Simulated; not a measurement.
# Ni2S2Tl, r2SCAN with spin-orbit coupling: a self-consistent calculation at fixed positions

Program: an electronic-structure code (development build), plane waves with its own PAW datasets. The cell matches entry 1538745 of the Crystallography Open Database, at 1.036 times its volume per atom.

## Input

Lengths are in Å, energies in eV and positions fractional. Keys for the starting density, mixing and convergence are left out.

```yaml
crystal:
  lattice:
    - [0.0, 3.837435, 0.0]
    - [3.837435, 0.0, 0.0]
    - [1.918717, 1.918717, -6.461503]
  atoms:
    - { symbol: Ni, position: [0.75, 0.25, 0.5], spin: 2, spin_axis: [0.27378, 0.27378, -0.922] }
    - { symbol: Ni, position: [0.25, 0.75, 0.5], spin: 2, spin_axis: [0.27378, 0.27378, -0.922] }
    - { symbol: S, position: [0.36, 0.36, 0.28] }
    - { symbol: S, position: [0.64, 0.64, 0.72] }
    - { symbol: Tl, position: [0.0, 0.0, 0.0] }
kpoints:
  mp_grid: { grid: [5, 5, 3], shift: [0.0, 0.0, 0.0] }
magnetization:
  noncollinear: true
  spin_orbit: true
scf:
  occupations: { method: fermi_dirac }
hamiltonian:
  pseudopotentials: { kind: paw_fr }
  xc: r2scan
basis:
  ecutwfc: 500
```

## Result

- Free energy: -24925.7385 eV per cell, -4985.1477 eV per atom (its zero depends on the PAW datasets)
- Energy extrapolated to zero smearing: -24925.6851 eV per cell
- Valence electrons: 61
- k-points at the start of the run: 24
- Spin: spinor wavefunctions
- Total spin moment of the cell: about (0.8, 0.8, -2.6) μB

Electrons near each atom are the smooth valence density's integral over a sphere (radii in Å: Ni 1.38, S 1.32, Tl 1.40). The spheres may overlap, only waves up to 11 Å⁻¹ are summed, and the values aren't ionic charges. The spin moments are the program's own, under a smooth weight round each atom that overlaps its neighbours', so an atom can show some of a neighbour's spin and they needn't add up to the total.

| Atom | Electrons | Spin moment (x, y, z), μB |
|---|---|---|
| Ni 1 | 17.56 | 0.30, 0.30, -1.01 |
| Ni 2 | 17.56 | 0.30, 0.30, -1.01 |
| S 3 | 5.38 | 0.07, 0.07, -0.23 |
| S 4 | 5.38 | 0.07, 0.07, -0.23 |
| Tl 5 | 11.21 | 0.00, 0.00, -0.01 |

Long-wave Fourier components of the smooth valence density, as its integral over the cell times exp(-iG·r), in electrons:

| h k l | d, Å | Re | Im |
|---|---|---|---|
| 0 0 1 | 6.462 | -24.4 | 0.00 |
| 0 1 0 | 3.679 | 3.87 | 0.00 |
| 1 0 0 | 3.679 | 3.87 | 0.00 |
| 0 1 1 | 3.679 | 3.87 | 0.00 |
| 1 0 1 | 3.679 | 3.87 | 0.00 |
| 0 0 2 | 3.231 | 30.0 | 0.00 |
| 0 1 -1 | 2.865 | 10.8 | 0.00 |
| 1 0 -1 | 2.865 | 10.8 | 0.00 |
| 0 1 2 | 2.865 | 10.8 | 0.00 |
| 1 0 2 | 2.865 | 10.8 | 0.00 |
| 1 -1 0 | 2.713 | -15.3 | 0.00 |
| 1 1 1 | 2.713 | -15.3 | 0.00 |
| 1 1 0 | 2.502 | 29.5 | 0.00 |
| 1 -1 1 | 2.502 | 29.5 | 0.00 |

This state isn't known to be the ground state.
